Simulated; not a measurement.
# Al2, PBE: a self-consistent calculation at fixed positions

Program: an electronic-structure code (development build), plane waves with its own PAW datasets. The system is an isolated atom, molecule or cluster in a periodic box.

## Input

Lengths are in Å, energies in eV and positions fractional. Keys for the starting density, mixing and convergence are left out.

```yaml
crystal:
  lattice:
    - [9.041213, 0.0, 0.0]
    - [0.0, 8.494139, 0.0]
    - [0.0, 0.0, 8.198898]
  atoms:
    - { symbol: Al, position: [0.28391, 0.746127, 0.180093] }
    - { symbol: Al, position: [0.301772, 0.697543, 0.880596] }
kpoints:
  mp_grid: { grid: [1, 1, 1], shift: [0.0, 0.0, 0.0] }
magnetization:
  spin_polarized: false
scf:
  occupations: { method: fermi_dirac }
  lower_state_search: "off"
hamiltonian:
  pseudopotentials: { kind: paw }
  xc: pbe
basis:
  ecutwfc: 420
```

## Result

- Free energy: -1069.5786 eV per cell, -534.7893 eV per atom (its zero depends on the PAW datasets)
- Energy extrapolated to zero smearing: -1069.3878 eV per cell
- Valence electrons: 6
- k-points at the start of the run: 1
- Spin: not polarised

Electrons near each atom are the smooth valence density's integral over a sphere (radii in Å: Al 1.40). The spheres may overlap, only waves up to 11 Å⁻¹ are summed, and the values aren't ionic charges.

| Atom | Electrons |
|---|---|
| Al 1 | 1.70 |
| Al 2 | 1.70 |

Long-wave Fourier components of the smooth valence density, as its integral over the cell times exp(-iG·r), in electrons:

| h k l | d, Å | Re | Im |
|---|---|---|---|
| 1 0 0 | 9.041 | -1.30 | -4.73 |
| 0 1 0 | 8.494 | -0.83 | 4.67 |
| 0 0 1 | 8.199 | 2.68 | -0.52 |
| 1 1 0 | 6.191 | 3.92 | -0.36 |
| 1 -1 0 | 6.191 | -3.50 | 1.67 |
| 1 0 1 | 6.074 | -1.08 | -2.17 |
| 1 0 -1 | 6.074 | -0.16 | -2.08 |
| 0 1 1 | 5.899 | 0.02 | 1.73 |
| 0 1 -1 | 5.899 | -0.95 | 2.47 |
| 1 1 1 | 4.941 | 1.52 | -0.44 |
| 1 1 -1 | 4.941 | 2.06 | 0.20 |
| 1 -1 1 | 4.941 | -1.86 | 1.38 |
| 1 -1 -1 | 4.941 | -1.25 | 0.33 |
| 2 0 0 | 4.521 | -2.36 | 1.41 |

This state isn't known to be the ground state.
